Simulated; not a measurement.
# Bi4O10Ge2, r2SCAN: a self-consistent calculation at fixed positions

Program: an electronic-structure code (development build), plane waves with its own PAW datasets. The cell is strained, with displaced atoms. It was generated, and needn't be a real material.

## Input

Lengths are in Å, energies in eV and positions fractional. Keys for the starting density, mixing and convergence are left out.

```yaml
crystal:
  lattice:
    - [0.060758, 5.172992, 0.036955]
    - [7.441246, -2.49985, -0.083832]
    - [0.044852, -0.036168, -5.35356]
  atoms:
    - { symbol: Bi, position: [0.383235, 0.337287, 0.75027] }
    - { symbol: Bi, position: [0.600218, 0.663224, 0.255316] }
    - { symbol: Bi, position: [0.054674, 0.663626, 0.75081] }
    - { symbol: Bi, position: [0.943216, 0.331583, 0.248207] }
    - { symbol: O, position: [0.59707, 0.003324, 0.47576] }
    - { symbol: O, position: [0.415955, 0.00124, 0.968798] }
    - { symbol: O, position: [0.273625, 0.189655, 0.332042] }
    - { symbol: O, position: [0.736124, 0.810889, 0.834607] }
    - { symbol: O, position: [0.077689, 0.809309, 0.340177] }
    - { symbol: O, position: [0.924654, 0.191471, 0.831085] }
    - { symbol: Ge, position: [0.676522, 0.000132, 0.781968] }
    - { symbol: Ge, position: [0.33216, 0.005299, 0.283265] }
    - { symbol: O, position: [0.735266, 0.505877, 0.532632] }
    - { symbol: O, position: [0.272421, 0.505816, 0.02444] }
    - { symbol: O, position: [0.228034, 0.496313, 0.527199] }
    - { symbol: O, position: [0.786522, 0.507547, 0.027511] }
kpoints:
  mp_grid: { grid: [4, 3, 4], shift: [0.5, 0.5, 0.0] }
magnetization:
  spin_polarized: false
scf:
  occupations: { method: fermi_dirac, width: 0.0455 }
  lower_state_search: "off"
hamiltonian:
  pseudopotentials: { kind: paw }
  xc: r2scan
basis:
  ecutwfc: 500
```

## Result

- Free energy: -63931.8402 eV per cell, -3995.7400 eV per atom (its zero depends on the PAW datasets)
- Energy extrapolated to zero smearing: -63931.8402 eV per cell
- Valence electrons: 148
- k-points at the start of the run: 24
- Spin: not polarised

Electrons near each atom are the smooth valence density's integral over a sphere (radii in Å: Bi 1.40, O 0.95, Ge 1.40). The spheres may overlap, only waves up to 11 Å⁻¹ are summed, and the values aren't ionic charges.

| Atom | Electrons |
|---|---|
| Bi 1 | 12.88 |
| Bi 2 | 12.81 |
| Bi 3 | 12.90 |
| Bi 4 | 12.80 |
| O 5 | 5.99 |
| O 6 | 5.95 |
| O 7 | 5.94 |
| O 8 | 5.90 |
| O 9 | 5.81 |
| O 10 | 5.86 |
| Ge 11 | 16.22 |
| Ge 12 | 15.94 |
| O 13 | 5.83 |
| O 14 | 5.82 |
| O 15 | 5.85 |
| O 16 | 5.83 |

Long-wave Fourier components of the smooth valence density, as the integral over the cell of the density times exp(-iG·r), in electrons:

| h k l | d, Å | Re | Im |
|---|---|---|---|
| 0 1 0 | 7.469 | -4.25 | -0.18 |
| 0 0 1 | 5.353 | -0.45 | 0.69 |
| 1 0 0 | 4.923 | -7.24 | -0.18 |
| 1 -1 0 | 4.852 | -7.88 | 1.37 |
| 0 1 1 | 4.387 | -0.71 | -0.28 |
| 0 1 -1 | 4.315 | 0.39 | 0.28 |
| 0 2 0 | 3.735 | 17.9 | -2.16 |
| 1 0 -1 | 3.638 | 12.1 | 4.23 |
| 1 1 0 | 3.630 | -27.1 | 1.03 |
| 1 -1 -1 | 3.629 | 11.0 | 5.48 |
| 1 0 1 | 3.609 | -11.2 | 6.71 |
| 1 -1 1 | 3.561 | -12.3 | 6.27 |
| 1 -2 0 | 3.546 | -25.9 | -0.32 |
| 0 2 1 | 3.088 | -1.13 | 0.72 |

This state isn't known to be the ground state.
